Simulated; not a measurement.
# V2As2Na2O10, r2SCAN: a self-consistent calculation at fixed positions

Program: an electronic-structure code (development build), plane waves with its own PAW datasets. The cell is a known structure type with other elements put in, then strained and with its atoms displaced. It was generated, and needn't be a real material.

## Input

Lengths are in Å, energies in eV and positions fractional. Keys for the starting density, mixing and convergence are left out.

```yaml
crystal:
  lattice:
    - [6.511124, -0.040535, 0.045713]
    - [-0.052545, 8.491861, 0.060721]
    - [-2.983201, 0.065073, 6.236748]
  atoms:
    - { symbol: V, position: [0.750798, 0.271885, 0.040134] }
    - { symbol: V, position: [0.244755, 0.763311, 0.973151] }
    - { symbol: As, position: [0.235547, 0.423097, 0.242137] }
    - { symbol: As, position: [0.748033, 0.935473, 0.752021] }
    - { symbol: Na, position: [0.245633, 0.416553, 0.724927] }
    - { symbol: Na, position: [0.760713, 0.909607, 0.285443] }
    - { symbol: O, position: [0.752429, 0.17723, 0.745576] }
    - { symbol: O, position: [0.242506, 0.674136, 0.25478] }
    - { symbol: O, position: [0.853963, 0.040445, 0.127832] }
    - { symbol: O, position: [0.160273, 0.543449, 0.872891] }
    - { symbol: O, position: [0.060189, 0.332386, 0.096509] }
    - { symbol: O, position: [0.949895, 0.817367, 0.911212] }
    - { symbol: O, position: [0.649845, 0.465375, 0.857509] }
    - { symbol: O, position: [0.363061, 0.967533, 0.139143] }
    - { symbol: O, position: [0.432178, 0.18683, 0.906689] }
    - { symbol: O, position: [0.570973, 0.68779, 0.102971] }
kpoints:
  mp_grid: { grid: [3, 2, 3], shift: [0.0, 0.5, 0.5] }
magnetization:
  spin_polarized: false
scf:
  occupations: { method: fermi_dirac }
  lower_state_search: "off"
hamiltonian:
  pseudopotentials: { kind: paw }
  xc: r2scan
basis:
  ecutwfc: 500
```

## Result

- Free energy: -24205.7583 eV per cell, -1512.8599 eV per atom (its zero depends on the PAW datasets)
- Energy extrapolated to zero smearing: -24205.5869 eV per cell
- Valence electrons: 134
- k-points at the start of the run: 9
- Spin: not polarised

Electrons near each atom are the smooth valence density's integral over a sphere (radii in Å: V 1.40, As 1.40, Na 1.40, O 0.95). The spheres may overlap, only waves up to 11 Å⁻¹ are summed, and the values aren't ionic charges.

| Atom | Electrons |
|---|---|
| V 1 | 12.22 |
| V 2 | 12.48 |
| As 3 | 15.81 |
| As 4 | 14.50 |
| Na 5 | 8.99 |
| Na 6 | 8.82 |
| O 7 | 5.44 |
| O 8 | 5.45 |
| O 9 | 5.52 |
| O 10 | 5.58 |
| O 11 | 6.32 |
| O 12 | 5.84 |
| O 13 | 5.39 |
| O 14 | 5.36 |
| O 15 | 5.38 |
| O 16 | 5.39 |

Long-wave Fourier components of the smooth valence density, as its integral over the cell times exp(-iG·r), in electrons:

| h k l | d, Å | Re | Im |
|---|---|---|---|
| 0 1 0 | 8.491 | -0.86 | -0.28 |
| 0 0 1 | 6.257 | 53.6 | -1.21 |
| 1 0 0 | 5.893 | 1.96 | -0.16 |
| 1 0 -1 | 5.654 | 17.5 | 0.27 |
| 0 1 1 | 5.073 | 1.90 | 3.56 |
| 0 1 -1 | 5.002 | -4.75 | -3.72 |
| 1 -1 0 | 4.853 | -9.55 | 37.8 |
| 1 1 0 | 4.830 | 7.03 | 38.4 |
| 1 -1 -1 | 4.746 | -29.5 | -4.64 |
| 1 1 -1 | 4.668 | 29.6 | -4.86 |
| 0 2 0 | 4.245 | 1.56 | 26.6 |
| 1 0 1 | 3.595 | -12.6 | -2.72 |
| 0 2 1 | 3.537 | -14.8 | 4.34 |
| 0 2 -1 | 3.489 | -18.2 | -0.09 |

This state isn't known to be the ground state.
